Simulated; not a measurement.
# Pt4In2La4, a composed functional: a self-consistent calculation at fixed positions

Program: an electronic-structure code (development build), plane waves with its own PAW datasets. The cell is a known structure type with other elements put in, at an estimated volume, with no exact symmetry. It was generated, and needn't be a real material.

## Input

Lengths are in Å, energies in eV and positions fractional. Keys for the starting density, mixing and convergence are left out.

```yaml
crystal:
  lattice:
    - [4.94784334, 2.94743378, -0.0636314]
    - [5.05963696, -3.13906909, 0.08716857]
    - [1.82522927, 0.16822595, -7.84663734]
  atoms:
    - { symbol: Pt, position: [0.348427, 0.968355, 0.037617] }
    - { symbol: Pt, position: [0.997536, 0.741072, 0.514907] }
    - { symbol: Pt, position: [0.726959, 0.932578, 0.03423] }
    - { symbol: Pt, position: [0.01642, 0.243147, 0.524393] }
    - { symbol: In, position: [0.20818, 0.855652, 0.753195] }
    - { symbol: In, position: [0.848713, 0.146982, 0.220022] }
    - { symbol: La, position: [0.527657, 0.215541, 0.691164] }
    - { symbol: La, position: [0.784618, 0.515678, 0.877541] }
    - { symbol: La, position: [0.501713, 0.744443, 0.347235] }
    - { symbol: La, position: [0.161497, 0.530617, 0.158567] }
kpoints:
  mp_grid: { grid: [4, 4, 3], shift: [0.0, 0.5, 0.5] }
magnetization:
  spin_polarized: false
scf:
  occupations: { method: fermi_dirac }
  lower_state_search: "off"
hamiltonian:
  pseudopotentials: { kind: paw }
  xc: { exchange: r2scan, correlation: pbe }
basis:
  ecutwfc: 500
```

## Result

- Free energy: -86423.9617 eV per cell, -8642.3962 eV per atom (its zero depends on the PAW datasets)
- Energy extrapolated to zero smearing: -86423.8595 eV per cell
- Valence electrons: 142
- k-points at the start of the run: 24
- Spin: not polarised

Electrons near each atom are the smooth valence density's integral over a sphere (radii in Å: Pt 1.40, In 1.40, La 1.40). The spheres may overlap, only waves up to 11 Å⁻¹ are summed, and the values aren't ionic charges.

| Atom | Electrons |
|---|---|
| Pt 1 | 17.76 |
| Pt 2 | 16.99 |
| Pt 3 | 17.86 |
| Pt 4 | 17.00 |
| In 5 | 11.62 |
| In 6 | 11.70 |
| La 7 | 8.23 |
| La 8 | 8.32 |
| La 9 | 8.34 |
| La 10 | 8.31 |

Long-wave Fourier components of the smooth valence density, as its integral over the cell times exp(-iG·r), in electrons:

| h k l | d, Å | Re | Im |
|---|---|---|---|
| 0 0 1 | 7.843 | 4.84 | -3.45 |
| 0 1 0 | 5.271 | 27.8 | 11.6 |
| 1 0 0 | 5.049 | 18.9 | 2.03 |
| 1 1 0 | 4.872 | -0.91 | -5.02 |
| 1 1 1 | 4.634 | -9.67 | 1.54 |
| 1 0 1 | 4.590 | -20.5 | 6.40 |
| 0 1 1 | 4.543 | 18.3 | 3.42 |
| 0 1 -1 | 4.225 | 19.8 | 9.98 |
| 1 0 -1 | 3.968 | -34.9 | 5.45 |
| 0 0 2 | 3.922 | 23.4 | -19.2 |
| 1 1 -1 | 3.775 | -13.1 | -2.84 |
| 1 1 2 | 3.460 | -12.2 | 1.85 |
| 1 0 2 | 3.367 | 8.15 | -2.27 |
| 0 1 2 | 3.271 | 3.32 | -4.73 |

This state isn't known to be the ground state.
